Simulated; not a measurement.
# Tl4Pd2Sr2, PBE: a self-consistent calculation at fixed positions

Program: an electronic-structure code (development build), plane waves with its own PAW datasets. The cell is strained, with displaced atoms. It was generated, and needn't be a real material.

## Input

Lengths are in Å, energies in eV and positions fractional. Keys for the starting density, mixing and convergence are left out.

```yaml
crystal:
  lattice:
    - [4.565674, -0.041324, 0.009722]
    - [2.333426, -5.594558, -0.023652]
    - [-0.017619, -0.04221, -8.231439]
  atoms:
    - { symbol: Tl, position: [0.155149, 0.708239, 0.461319] }
    - { symbol: Tl, position: [0.855881, 0.309378, 0.910264] }
    - { symbol: Tl, position: [0.915677, 0.292765, 0.572169] }
    - { symbol: Tl, position: [0.148376, 0.743142, 0.098994] }
    - { symbol: Pd, position: [0.269897, 0.518634, 0.740464] }
    - { symbol: Pd, position: [0.643506, 0.613828, 0.218201] }
    - { symbol: Sr, position: [0.384185, 0.132074, 0.283313] }
    - { symbol: Sr, position: [0.590716, 0.894966, 0.774424] }
kpoints:
  mp_grid: { grid: [4, 3, 3], shift: [0.5, 0.5, 0.5] }
magnetization:
  spin_polarized: false
scf:
  occupations: { method: fermi_dirac }
  lower_state_search: "off"
hamiltonian:
  pseudopotentials: { kind: paw }
  xc: pbe
basis:
  ecutwfc: 420
```

## Result

- Free energy: -66811.8698 eV per cell, -8351.4837 eV per atom (its zero depends on the PAW datasets)
- Energy extrapolated to zero smearing: -66811.7987 eV per cell
- Valence electrons: 108
- k-points at the start of the run: 18
- Spin: not polarised

Electrons near each atom are the smooth valence density's integral over a sphere (radii in Å: Tl 1.40, Pd 1.40, Sr 1.40). The spheres may overlap, only waves up to 11 Å⁻¹ are summed, and the values aren't ionic charges.

| Atom | Electrons |
|---|---|
| Tl 1 | 11.43 |
| Tl 2 | 11.36 |
| Tl 3 | 11.39 |
| Tl 4 | 11.55 |
| Pd 5 | 17.35 |
| Pd 6 | 17.46 |
| Sr 7 | 8.05 |
| Sr 8 | 8.05 |

Long-wave Fourier components of the smooth valence density, as its integral over the cell times exp(-iG·r), in electrons:

| h k l | d, Å | Re | Im |
|---|---|---|---|
| 0 0 1 | 8.231 | -0.63 | 2.17 |
| 0 1 0 | 5.573 | -26.4 | 12.0 |
| 0 1 1 | 4.637 | 15.7 | -2.01 |
| 0 1 -1 | 4.593 | -15.7 | 8.19 |
| 1 1 0 | 4.252 | 10.5 | -4.45 |
| 1 0 0 | 4.198 | 3.55 | -6.89 |
| 0 0 2 | 4.115 | -18.4 | -6.07 |
| 1 1 -1 | 3.778 | 14.9 | -6.27 |
| 1 1 1 | 3.777 | -11.6 | -2.48 |
| 1 0 -1 | 3.752 | -10.0 | -0.64 |
| 1 0 1 | 3.728 | 1.86 | 15.2 |
| 0 1 2 | 3.327 | 18.2 | -1.00 |
| 0 1 -2 | 3.295 | 1.37 | -13.5 |
| 1 1 -2 | 2.957 | 15.8 | 3.33 |

This state isn't known to be the ground state.
